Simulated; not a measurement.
# CsSbF6, a composed functional: a self-consistent calculation at fixed positions

Program: an electronic-structure code (development build), plane waves with its own PAW datasets. The cell is a slab in vacuum. It was generated, and needn't be a real material.

## Input

Lengths are in Å, energies in eV and positions fractional. Keys for the starting density, mixing and convergence are left out.

```yaml
crystal:
  lattice:
    - [5.347955, 0.0, 0.0]
    - [-0.472152, 5.338016, 0.0]
    - [0.0, 0.0, 21.24863724]
  atoms:
    - { symbol: Cs, position: [0.455674, 0.497147, 0.40002565] }
    - { symbol: Sb, position: [0.897306, 0.939947, 0.53597707] }
    - { symbol: F, position: [0.178321, 0.876203, 0.59192336] }
    - { symbol: F, position: [0.11656, 0.227337, 0.52469674] }
    - { symbol: F, position: [0.783975, 0.140196, 0.59997435] }
    - { symbol: F, position: [0.666883, 0.027195, 0.48395837] }
    - { symbol: F, position: [0.720926, 0.644741, 0.55111593] }
    - { symbol: F, position: [0.030539, 0.762942, 0.46048013] }
kpoints:
  mp_grid: { grid: [4, 4, 1], shift: [0.0, 0.0, 0.0] }
magnetization:
  spin_polarized: false
scf:
  occupations: { method: cold, width: 0.0261 }
  lower_state_search: "off"
hamiltonian:
  pseudopotentials: { kind: paw }
  xc: { exchange: slater, correlation: lda }
efield:
  axis: 3
  dipole_correction: true
  amplitude: 0.065
basis:
  ecutwfc: 420
```

## Result

- Free energy: -16603.1260 eV per cell, -2075.3908 eV per atom (its zero depends on the PAW datasets)
- Energy extrapolated to zero smearing: -16603.1260 eV per cell
- Valence electrons: 66
- k-points at the start of the run: 10
- Spin: not polarised

Electrons near each atom are the smooth valence density's integral over a sphere (radii in Å: Cs 1.40, Sb 1.40, F 0.96). The spheres may overlap, only waves up to 11 Å⁻¹ are summed, and the values aren't ionic charges.

| Atom | Electrons |
|---|---|
| Cs 1 | 6.64 |
| Sb 2 | 14.83 |
| F 3 | 6.64 |
| F 4 | 6.72 |
| F 5 | 6.71 |
| F 6 | 6.82 |
| F 7 | 6.75 |
| F 8 | 6.68 |

Long-wave Fourier components of the smooth valence density, as the integral over the cell of the density times exp(-iG·r), in electrons:

| h k l | d, Å | Re | Im |
|---|---|---|---|
| 0 0 1 | 21.249 | -60.2 | 7.27 |
| 0 0 2 | 10.624 | 45.1 | -13.2 |
| 0 0 3 | 7.083 | -26.2 | 16.5 |
| 0 1 0 | 5.338 | 17.7 | 7.92 |
| 1 0 0 | 5.327 | 14.9 | 12.4 |
| 0 0 4 | 5.312 | 9.52 | -16.4 |
| 0 1 1 | 5.177 | -16.8 | 1.38 |
| 0 1 -1 | 5.177 | -17.5 | -16.6 |
| 1 0 1 | 5.167 | -18.9 | -5.01 |
| 1 0 -1 | 5.167 | -10.7 | -18.8 |
| 0 1 2 | 4.770 | 14.8 | -7.73 |
| 0 1 -2 | 4.770 | 15.8 | 20.9 |
| 1 0 2 | 4.762 | 21.1 | -0.63 |
| 1 0 -2 | 4.762 | 7.22 | 21.7 |

This state isn't known to be the ground state.
